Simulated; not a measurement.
# Br2H2Ca2, a composed functional: a self-consistent calculation at fixed positions

Program: an electronic-structure code (development build), plane waves with its own PAW datasets. The cell is a known structure type with other elements put in, then strained and with its atoms displaced. It was generated, and needn't be a real material.

## Input

Lengths are in Å, energies in eV and positions fractional. Keys for the starting density, mixing and convergence are left out.

```yaml
crystal:
  lattice:
    - [3.800195, -0.073679, -0.043593]
    - [-0.073679, 3.784656, -0.034187]
    - [-0.077535, -0.060805, 6.869872]
  atoms:
    - { symbol: Br, position: [0.250544, 0.289001, 0.640677] }
    - { symbol: Br, position: [0.707763, 0.779079, 0.380744] }
    - { symbol: H, position: [0.722959, 0.227599, 0.024036] }
    - { symbol: H, position: [0.259021, 0.744974, 0.986475] }
    - { symbol: Ca, position: [0.292131, 0.230612, 0.17978] }
    - { symbol: Ca, position: [0.71259, 0.764933, 0.799833] }
kpoints:
  mp_grid: { grid: [3, 3, 2], shift: [0, 0, 0] }
magnetization:
  spin_polarized: false
scf:
  occupations: { method: cold, width: 0.0783 }
hamiltonian:
  pseudopotentials: { kind: paw }
  xc:
    exchange: pbe
    correlation: pbe
    exx: { coeff: 0.228, omega: 0.235 }
basis:
  ecutwfc: 420
```

## Result

The hybrid ran on the mesh above. Its free energy and density were then corrected to a 5×5×3 mesh, by adding the change that a PBE run showed between the two meshes.

- Free energy: -9243.9472 eV per cell, -1540.6579 eV per atom (its zero depends on the PAW datasets)
- Valence electrons: 36
- k-points at the start of the run: 10
- Spin: not polarised

Electrons near each atom are the smooth valence density's integral over a sphere (radii in Å: Br 1.40, H 0.66, Ca 1.40). The spheres may overlap, only waves up to 11 Å⁻¹ are summed, and the values aren't ionic charges.

| Atom | Electrons |
|---|---|
| Br 1 | 6.26 |
| Br 2 | 6.26 |
| H 3 | 0.69 |
| H 4 | 0.68 |
| Ca 5 | 8.52 |
| Ca 6 | 8.52 |

Long-wave Fourier components of the smooth valence density, as its integral over the cell times exp(-iG·r), in electrons:

| h k l | d, Å | Re | Im |
|---|---|---|---|
| 0 0 1 | 6.868 | 0.21 | 0.88 |
| 1 0 0 | 3.797 | -4.63 | -0.09 |
| 0 1 0 | 3.782 | 1.30 | 0.10 |
| 0 0 2 | 3.434 | -7.75 | -1.20 |
| 1 0 -1 | 3.356 | 5.13 | -1.70 |
| 0 1 -1 | 3.339 | 7.19 | 0.18 |
| 1 0 1 | 3.291 | -6.40 | -0.23 |
| 0 1 1 | 3.287 | -5.84 | -2.29 |
| 1 -1 0 | 2.734 | 12.6 | 1.38 |
| 1 1 0 | 2.629 | -12.7 | 0.57 |
| 1 0 -2 | 2.577 | 11.7 | -0.13 |
| 0 1 -2 | 2.566 | 10.3 | -0.95 |
| 1 -1 -1 | 2.543 | 2.26 | -1.82 |
| 1 -1 1 | 2.537 | -3.55 | -0.54 |

This state isn't known to be the ground state.
